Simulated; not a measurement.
# Na2CdTl, PBE: a self-consistent calculation at fixed positions

Program: an electronic-structure code (development build), plane waves with its own PAW datasets. The cell is a known structure type with other elements put in, then strained and with its atoms displaced. It was generated, and needn't be a real material.

## Input

Lengths are in Å, energies in eV and positions fractional. Keys for the starting density, mixing and convergence are left out.

```yaml
crystal:
  lattice:
    - [0.130458, 3.640102, 3.780911]
    - [3.786127, 0.018402, 3.892968]
    - [3.746558, 3.712589, 0.05797]
  atoms:
    - { symbol: Na, position: [0.492982, 0.513583, 0.483799] }
    - { symbol: Cd, position: [0.824414, 0.716012, 0.714984] }
    - { symbol: Tl, position: [0.960188, 0.994758, 0.014399] }
    - { symbol: Na, position: [0.231199, 0.250258, 0.246633] }
kpoints:
  mp_grid: { grid: [4, 4, 4], shift: [0.5, 0.0, 0.5] }
magnetization:
  spin_polarized: false
scf:
  occupations: { method: fermi_dirac }
  lower_state_search: "off"
hamiltonian:
  pseudopotentials: { kind: paw }
  xc: pbe
basis:
  ecutwfc: 420
```

## Result

- Free energy: -22671.7772 eV per cell, -5667.9443 eV per atom (its zero depends on the PAW datasets)
- Energy extrapolated to zero smearing: -22671.7528 eV per cell
- Valence electrons: 51
- k-points at the start of the run: 32
- Spin: not polarised

Electrons near each atom are the smooth valence density's integral over a sphere (radii in Å: Na 1.40, Cd 1.40, Tl 1.40). The spheres may overlap, only waves up to 11 Å⁻¹ are summed, and the values aren't ionic charges.

| Atom | Electrons |
|---|---|
| Na 1 | 8.30 |
| Cd 2 | 18.70 |
| Tl 3 | 11.29 |
| Na 4 | 8.30 |

Long-wave Fourier components of the smooth valence density, as its integral over the cell times exp(-iG·r), in electrons:

| h k l | d, Å | Re | Im |
|---|---|---|---|
| 1 1 1 | 4.378 | 0.18 | -7.54 |
| 0 1 0 | 4.347 | -1.54 | 9.39 |
| 0 0 1 | 4.291 | -1.53 | 6.75 |
| 1 0 0 | 4.179 | 9.59 | 8.88 |
| 1 1 0 | 3.805 | -6.62 | 5.14 |
| 0 1 1 | 3.697 | -5.40 | -6.90 |
| 1 0 1 | 3.666 | -6.45 | 5.09 |
| 1 2 1 | 2.714 | 30.8 | 4.29 |
| 0 1 -1 | 2.660 | 30.6 | -0.67 |
| 1 1 2 | 2.637 | 30.2 | 4.85 |
| 2 1 1 | 2.620 | 28.1 | -1.11 |
| 1 0 -1 | 2.593 | 27.1 | -5.47 |
| 1 -1 0 | 2.571 | 27.1 | -4.76 |
| 1 2 0 | 2.314 | -2.33 | -2.73 |

This state isn't known to be the ground state.
